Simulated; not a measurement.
# ReAg2Cl6, PBEsol: a self-consistent calculation at fixed positions

Program: an electronic-structure code (development build), plane waves with its own PAW datasets. The cell matches entry 4508861 of the Crystallography Open Database, at 1.000 times its volume per atom.

## Input

Lengths are in Å, energies in eV and positions fractional. Keys for the starting density, mixing and convergence are left out.

```yaml
crystal:
  lattice:
    - [6.573866, 0.0, 0.0]
    - [-3.286933, 5.69314, 0.0]
    - [-3.286933, 1.897713, 5.57748]
  atoms:
    - { symbol: Re, position: [0.5, 0.5, 0.5001] }
    - { symbol: Ag, position: [0.7657, 0.2343, 0.297] }
    - { symbol: Ag, position: [0.2343, 0.7657, 0.703] }
    - { symbol: Cl, position: [0.37217, 0.26833, 0.25641] }
    - { symbol: Cl, position: [0.73167, 0.84743, 0.25641] }
    - { symbol: Cl, position: [0.15257, 0.62783, 0.25641] }
    - { symbol: Cl, position: [0.62783, 0.73167, 0.74359] }
    - { symbol: Cl, position: [0.26833, 0.15257, 0.74359] }
    - { symbol: Cl, position: [0.84743, 0.37217, 0.74359] }
kpoints:
  mp_grid: { grid: [4, 4, 3], shift: [0.0, 0.0, 0.5] }
magnetization:
  spin_polarized: false
scf:
  occupations: { method: cold, width: 0.0433 }
  lower_state_search: "off"
hamiltonian:
  pseudopotentials: { kind: paw }
  xc: pbesol
basis:
  ecutwfc: 420
```

## Result

- Free energy: -32150.4791 eV per cell, -3572.2755 eV per atom (its zero depends on the PAW datasets)
- Energy extrapolated to zero smearing: -32150.4791 eV per cell
- Valence electrons: 95
- k-points at the start of the run: 26
- Spin: not polarised

Electrons near each atom are the smooth valence density's integral over a sphere (radii in Å: Re 1.40, Ag 1.40, Cl 1.28). The spheres may overlap, only waves up to 11 Å⁻¹ are summed, and the values aren't ionic charges.

| Atom | Electrons |
|---|---|
| Re 1 | 13.69 |
| Ag 2 | 17.87 |
| Ag 3 | 17.87 |
| Cl 4 | 6.22 |
| Cl 5 | 6.22 |
| Cl 6 | 6.22 |
| Cl 7 | 6.22 |
| Cl 8 | 6.22 |
| Cl 9 | 6.22 |

Long-wave Fourier components of the smooth valence density, as its integral over the cell times exp(-iG·r), in electrons:

| h k l | d, Å | Re | Im |
|---|---|---|---|
| 0 0 1 | 5.577 | -23.3 | 0.01 |
| 0 1 0 | 5.390 | -11.5 | 0.00 |
| 1 0 0 | 5.390 | -11.5 | 0.00 |
| 1 -1 -1 | 5.390 | -11.5 | -0.01 |
| 0 1 1 | 4.707 | -13.9 | -0.01 |
| 1 0 -1 | 4.707 | -13.9 | 0.01 |
| 1 -1 0 | 4.707 | -13.9 | 0.00 |
| 0 1 -1 | 3.371 | 29.9 | 0.01 |
| 1 0 1 | 3.371 | 29.9 | -0.01 |
| 1 -1 -2 | 3.371 | 29.9 | 0.01 |
| 1 1 0 | 3.287 | 25.4 | 0.00 |
| 1 -2 -1 | 3.287 | 25.4 | 0.01 |
| 2 -1 -1 | 3.287 | 25.4 | 0.01 |
| 0 1 2 | 2.885 | 5.08 | 0.01 |

This state isn't known to be the ground state.
